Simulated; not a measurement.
# Co12Ir4, r2SCAN: a self-consistent calculation at fixed positions

Program: an electronic-structure code (development build), plane waves with its own PAW datasets. The cell is a known structure type with other elements put in, at an estimated volume. It was generated, and needn't be a real material.

## Input

Lengths are in Å, energies in eV and positions fractional. Keys for the starting density, mixing and convergence are left out.

```yaml
crystal:
  lattice:
    - [5.614518, 0.0, 0.0]
    - [0.0, 7.114619, 0.0]
    - [0.0, 0.0, 4.722005]
  atoms:
    - { symbol: Co, position: [0.17986, 0.0615, 0.15443] }
    - { symbol: Co, position: [0.32014, 0.9385, 0.65443] }
    - { symbol: Co, position: [0.67986, 0.4385, 0.34557] }
    - { symbol: Co, position: [0.82014, 0.5615, 0.84557] }
    - { symbol: Co, position: [0.82014, 0.9385, 0.84557] }
    - { symbol: Co, position: [0.67986, 0.0615, 0.34557] }
    - { symbol: Co, position: [0.32014, 0.5615, 0.65443] }
    - { symbol: Co, position: [0.17986, 0.4385, 0.15443] }
    - { symbol: Co, position: [0.02798, 0.25, 0.63106] }
    - { symbol: Co, position: [0.47202, 0.75, 0.13106] }
    - { symbol: Co, position: [0.52798, 0.25, 0.86894] }
    - { symbol: Co, position: [0.97202, 0.75, 0.36894] }
    - { symbol: Ir, position: [0.38224, 0.25, 0.438] }
    - { symbol: Ir, position: [0.11776, 0.75, 0.938] }
    - { symbol: Ir, position: [0.88224, 0.25, 0.062] }
    - { symbol: Ir, position: [0.61776, 0.75, 0.562] }
kpoints:
  mp_grid: { grid: [3, 3, 4], shift: [0.5, 0.0, 0.0] }
magnetization:
  spin_polarized: false
scf:
  occupations: { method: fermi_dirac }
  lower_state_search: "off"
hamiltonian:
  pseudopotentials: { kind: paw }
  xc: r2scan
basis:
  ecutwfc: 500
```

## Result

- Free energy: -109354.7873 eV per cell, -6834.6742 eV per atom (its zero depends on the PAW datasets)
- Energy extrapolated to zero smearing: -109354.3524 eV per cell
- Valence electrons: 272
- k-points at the start of the run: 12
- Spin: not polarised

Electrons near each atom are the smooth valence density's integral over a sphere (radii in Å: Co 1.39, Ir 1.40). The spheres may overlap, only waves up to 11 Å⁻¹ are summed, and the values aren't ionic charges.

| Atom | Electrons |
|---|---|
| Co 1 | 17.47 |
| Co 2 | 17.47 |
| Co 3 | 17.47 |
| Co 4 | 17.47 |
| Co 5 | 17.47 |
| Co 6 | 17.47 |
| Co 7 | 17.47 |
| Co 8 | 17.47 |
| Co 9 | 17.25 |
| Co 10 | 17.25 |
| Co 11 | 17.25 |
| Co 12 | 17.25 |
| Ir 13 | 17.13 |
| Ir 14 | 17.13 |
| Ir 15 | 17.13 |
| Ir 16 | 17.13 |

Long-wave Fourier components of the smooth valence density, as its integral over the cell times exp(-iG·r), in electrons:

| h k l | d, Å | Re | Im |
|---|---|---|---|
| 0 1 1 | 3.934 | -12.3 | 0.00 |
| 0 1 -1 | 3.934 | 12.3 | 0.00 |
| 1 0 1 | 3.614 | 21.4 | 0.00 |
| 1 0 -1 | 3.614 | 21.4 | 0.00 |
| 0 2 0 | 3.557 | -22.3 | 0.00 |
| 1 1 1 | 3.222 | 12.5 | 0.00 |
| 1 1 -1 | 3.222 | 12.5 | 0.00 |
| 1 -1 1 | 3.222 | -12.5 | 0.00 |
| 1 -1 -1 | 3.222 | -12.5 | 0.00 |
| 2 0 0 | 2.807 | -12.8 | 0.00 |
| 2 1 0 | 2.611 | -9.41 | 0.00 |
| 2 -1 0 | 2.611 | 9.41 | 0.00 |
| 1 2 1 | 2.535 | 23.9 | 0.00 |
| 1 2 -1 | 2.535 | 23.9 | 0.00 |

This state isn't known to be the ground state.
